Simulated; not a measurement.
# LuInAg2, r2SCAN0: a self-consistent calculation at fixed positions

Program: an electronic-structure code (development build), plane waves with its own PAW datasets. The cell is a known structure type with other elements put in, at an estimated volume. It was generated, and needn't be a real material.

## Input

Lengths are in Å, energies in eV and positions fractional. Keys for the starting density, mixing and convergence are left out.

```yaml
crystal:
  lattice:
    - [0.0, 3.388008, 3.388008]
    - [3.388008, 0.0, 3.388008]
    - [3.388008, 3.388008, 0.0]
  atoms:
    - { symbol: Lu, position: [0.0, 0.0, 0.0] }
    - { symbol: In, position: [0.5, 0.5, 0.5] }
    - { symbol: Ag, position: [0.25, 0.25, 0.25] }
    - { symbol: Ag, position: [0.75, 0.75, 0.75] }
kpoints:
  mp_grid: { grid: [3, 3, 3], shift: [0, 0, 0] }
magnetization:
  spin_polarized: false
scf:
  occupations: { method: fermi_dirac }
hamiltonian:
  pseudopotentials: { kind: paw }
  xc: r2scan0
basis:
  ecutwfc: 500
```

## Result

The hybrid ran on the mesh above. Its free energy and density were then corrected to a 5×5×5 mesh, by adding the change that an r2SCAN run showed between the two meshes.

- Free energy: -35558.8073 eV per cell, -8889.7018 eV per atom (its zero depends on the PAW datasets)
- Valence electrons: 76
- k-points at the start of the run: 4
- Spin: not polarised

Electrons near each atom are the smooth valence density's integral over a sphere (radii in Å: Lu 1.40, In 1.40, Ag 1.40). The spheres may overlap, only waves up to 11 Å⁻¹ are summed, and the values aren't ionic charges.

| Atom | Electrons |
|---|---|
| Lu 1 | 22.86 |
| In 2 | 11.55 |
| Ag 3 | 18.23 |
| Ag 4 | 18.23 |

Long-wave Fourier components of the smooth valence density, as its integral over the cell times exp(-iG·r), in electrons:

| h k l | d, Å | Re | Im |
|---|---|---|---|
| 0 1 0 | 3.912 | 10.3 | 0.00 |
| 1 0 0 | 3.912 | 10.3 | 0.00 |
| 0 0 1 | 3.912 | 10.3 | 0.00 |
| 1 1 1 | 3.912 | 10.3 | 0.00 |
| 1 1 0 | 3.388 | -0.78 | 0.00 |
| 0 1 1 | 3.388 | -0.78 | 0.00 |
| 1 0 1 | 3.388 | -0.78 | 0.00 |
| 1 -1 0 | 2.396 | 41.4 | 0.00 |
| 0 1 -1 | 2.396 | 41.4 | 0.00 |
| 1 0 -1 | 2.396 | 41.4 | 0.00 |
| 1 2 1 | 2.396 | 41.4 | 0.00 |
| 2 1 1 | 2.396 | 41.4 | 0.00 |
| 1 1 2 | 2.396 | 41.4 | 0.00 |
| 0 2 1 | 2.043 | 7.99 | 0.00 |

This state isn't known to be the ground state.
